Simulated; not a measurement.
# Ta2S4Sn2, a composed functional: a self-consistent calculation at fixed positions

Program: an electronic-structure code (development build), plane waves with its own PAW datasets. The cell is strained, with displaced atoms. It was generated, and needn't be a real material.

## Input

Lengths are in Å, energies in eV and positions fractional. Keys for the starting density, mixing and convergence are left out.

```yaml
crystal:
  lattice:
    - [1.533156, 2.997798, 0.078953]
    - [-1.663093, 3.072817, 0.069588]
    - [0.049388, 0.452306, 17.346736]
  atoms:
    - { symbol: Ta, position: [0.342038, 0.312613, 0.249154] }
    - { symbol: Ta, position: [0.685679, 0.642842, 0.749312] }
    - { symbol: S, position: [0.997131, 0.010005, 0.159258] }
    - { symbol: S, position: [0.989945, 0.015568, 0.662082] }
    - { symbol: S, position: [0.981788, 0.015218, 0.340888] }
    - { symbol: S, position: [0.001399, 0.00711, 0.839767] }
    - { symbol: Sn, position: [0.98669, 0.004739, 0.99915] }
    - { symbol: Sn, position: [0.984692, 0.019823, 0.499759] }
kpoints:
  mp_grid: { grid: [6, 6, 1], shift: [0.5, 0.0, 0.5] }
magnetization:
  spin_polarized: false
scf:
  occupations: { method: fermi_dirac }
  lower_state_search: "off"
hamiltonian:
  pseudopotentials: { kind: paw }
  xc: { exchange: { pbe: 0.8, rpw86: 0.2 }, correlation: pbe }
basis:
  ecutwfc: 420
```

## Result

- Free energy: -35587.3882 eV per cell, -4448.4235 eV per atom (its zero depends on the PAW datasets)
- Energy extrapolated to zero smearing: -35587.3323 eV per cell
- Valence electrons: 78
- k-points at the start of the run: 18
- Spin: not polarised

Electrons near each atom are the smooth valence density's integral over a sphere (radii in Å: Ta 1.40, S 1.32, Sn 1.40). The spheres may overlap, only waves up to 11 Å⁻¹ are summed, and the values aren't ionic charges.

| Atom | Electrons |
|---|---|
| Ta 1 | 11.33 |
| Ta 2 | 11.40 |
| S 3 | 5.55 |
| S 4 | 5.57 |
| S 5 | 5.51 |
| S 6 | 5.55 |
| Sn 7 | 12.10 |
| Sn 8 | 12.10 |

Long-wave Fourier components of the smooth valence density, as the integral over the cell of the density times exp(-iG·r), in electrons:

| h k l | d, Å | Re | Im |
|---|---|---|---|
| 0 0 1 | 17.330 | 0.07 | 0.13 |
| 0 0 2 | 8.665 | -7.19 | 0.01 |
| 0 0 3 | 5.777 | -0.02 | -0.22 |
| 0 0 4 | 4.332 | 28.7 | 0.76 |
| 0 0 5 | 3.466 | -0.13 | 0.32 |
| 1 1 0 | 3.030 | 20.1 | -0.48 |
| 1 1 1 | 3.011 | 11.4 | 1.27 |
| 1 1 -1 | 2.959 | -11.2 | -0.05 |
| 1 1 2 | 2.906 | 17.9 | 0.89 |
| 0 0 6 | 2.888 | 13.0 | -0.23 |
| 0 1 0 | 2.880 | 19.0 | -2.83 |
| 0 1 1 | 2.849 | -10.4 | -0.62 |
| 0 1 -1 | 2.833 | 10.5 | 2.17 |
| 1 1 -2 | 2.816 | 17.6 | 0.49 |

This state isn't known to be the ground state.
